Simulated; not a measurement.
# Ni2CeSi2, r2SCAN +U: a self-consistent calculation at fixed positions

Program: an electronic-structure code (development build), plane waves with its own PAW datasets. The cell matches entry 1526699 of the Crystallography Open Database, at 0.993 times its volume per atom.

## Input

Lengths are in Å, energies in eV and positions fractional. Keys for the starting density, mixing and convergence are left out.

```yaml
crystal:
  lattice:
    - [-2.00809788, 2.00809788, 4.76648286]
    - [2.00809788, -2.00809788, 4.76648286]
    - [2.00809788, 2.00809788, -4.76648286]
  atoms:
    - { symbol: Ni, position: [0.75, 0.25, 0.5], spin: 2.0 }
    - { symbol: Ni, position: [0.25, 0.75, 0.5], spin: -2.0 }
    - { symbol: Ce, position: [0.0, 0.0, 0.0], spin: 1.0 }
    - { symbol: Si, position: [0.371, 0.371, 0.0], spin: 0.0 }
    - { symbol: Si, position: [0.629, 0.629, 0.0], spin: 0.0 }
kpoints:
  mp_grid: { grid: [5, 5, 6], shift: [0.0, 0.0, 0.5] }
magnetization:
  spin_polarized: true
scf:
  occupations: { method: fermi_dirac, width: 0.0187 }
hamiltonian:
  pseudopotentials: { kind: paw }
  xc: r2scan
  hubbard:
    projectors: all-electron-ortho-atomic
    sites:
      - { species: Ce, l: f, u_eff: 5.32 }
      - { species: Ni, l: d, u_eff: 2.54 }
basis:
  ecutwfc: 500
```

## Result

- Free energy: -19559.3522 eV per cell, -3911.8704 eV per atom (its zero depends on the PAW datasets)
- Energy extrapolated to zero smearing: -19559.3504 eV per cell
- Valence electrons: 56
- k-points at the start of the run: 75 (the crystal's symmetry wasn't imposed)
- Spin: collinear
- Total spin moment of the cell: about 1.3 μB

Electrons near each atom are the smooth valence density's integral over a sphere (radii in Å: Ni 1.38, Ce 1.40, Si 1.40). The spheres may overlap, only waves up to 11 Å⁻¹ are summed, and the values aren't ionic charges. The spin moments are the program's own, from other spheres that don't overlap.

| Atom | Electrons | Spin moment, μB |
|---|---|---|
| Ni 1 | 18.02 | 0.12 |
| Ni 2 | 18.02 | 0.12 |
| Ce 3 | 9.40 | 1.00 |
| Si 4 | 3.72 | 0.00 |
| Si 5 | 3.72 | 0.00 |

Long-wave Fourier components of the smooth valence density, as its integral over the cell times exp(-iG·r), in electrons:

| h k l | d, Å | Re | Im |
|---|---|---|---|
| 1 1 -1 | 4.766 | -24.3 | 0.00 |
| 0 1 0 | 3.701 | 3.77 | 0.00 |
| 0 1 -1 | 3.701 | 3.77 | 0.00 |
| 1 0 0 | 3.701 | 3.77 | 0.00 |
| 1 0 -1 | 3.701 | 3.77 | 0.00 |
| 0 0 1 | 2.840 | -20.8 | 0.00 |
| 1 -1 0 | 2.840 | -20.8 | 0.00 |
| 1 2 -2 | 2.492 | 3.93 | 0.00 |
| 1 2 -1 | 2.492 | 3.91 | 0.00 |
| 2 1 -2 | 2.492 | 3.91 | 0.00 |
| 2 1 -1 | 2.492 | 3.93 | 0.00 |
| 0 2 -1 | 2.440 | 27.3 | 0.00 |
| 1 1 0 | 2.440 | 27.3 | 0.00 |
| 1 1 -2 | 2.440 | 27.3 | 0.00 |

This state isn't known to be the ground state. An open f shell has many self-consistent states, and a run often ends in a higher one.
